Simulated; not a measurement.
# TaAs, PBE: a self-consistent calculation at fixed positions

Program: an electronic-structure code (development build), plane waves with its own PAW datasets. The cell is a known structure type with other elements put in, at an estimated volume. It was generated, and needn't be a real material.

## Input

Lengths are in Å, energies in eV and positions fractional. Keys for the starting density, mixing and convergence are left out.

```yaml
crystal:
  lattice:
    - [0.0, 2.574479, 2.574479]
    - [2.574479, 0.0, 2.574479]
    - [2.574479, 2.574479, 0.0]
  atoms:
    - { symbol: Ta, position: [0.0, 0.0, 0.0] }
    - { symbol: As, position: [0.5, 0.5, 0.5] }
kpoints:
  mp_grid: { grid: [6, 6, 6], shift: [0.0, 0.0, 0.0] }
magnetization:
  spin_polarized: false
scf:
  occupations: { method: fermi_dirac, width: 0.0716 }
  lower_state_search: "off"
hamiltonian:
  pseudopotentials: { kind: paw }
  xc: pbe
basis:
  ecutwfc: 420
```

## Result

- Free energy: -14788.2195 eV per cell, -7394.1097 eV per atom (its zero depends on the PAW datasets)
- Energy extrapolated to zero smearing: -14788.1999 eV per cell
- Valence electrons: 28
- k-points at the start of the run: 16
- Spin: not polarised

Electrons near each atom are the smooth valence density's integral over a sphere (radii in Å: Ta 1.40, As 1.40). The spheres may overlap, only waves up to 11 Å⁻¹ are summed, and the values aren't ionic charges.

| Atom | Electrons |
|---|---|
| Ta 1 | 11.36 |
| As 2 | 14.71 |

Long-wave Fourier components of the smooth valence density, as its integral over the cell times exp(-iG·r), in electrons:

| h k l | d, Å | Re | Im |
|---|---|---|---|
| 0 1 0 | 2.973 | -3.55 | 0.00 |
| 1 0 0 | 2.973 | -3.55 | 0.00 |
| 1 1 1 | 2.973 | -3.55 | 0.00 |
| 0 0 1 | 2.973 | -3.55 | 0.00 |
| 0 1 1 | 2.575 | 14.3 | 0.00 |
| 1 0 1 | 2.575 | 14.3 | 0.00 |
| 1 1 0 | 2.575 | 14.3 | 0.00 |
| 1 -1 0 | 1.820 | 9.25 | 0.00 |
| 0 1 -1 | 1.820 | 9.25 | 0.00 |
| 1 0 -1 | 1.820 | 9.25 | 0.00 |
| 1 2 1 | 1.820 | 9.25 | 0.00 |
| 2 1 1 | 1.820 | 9.25 | 0.00 |
| 1 1 2 | 1.820 | 9.25 | 0.00 |
| 0 2 1 | 1.552 | -3.49 | 0.00 |

This state isn't known to be the ground state.
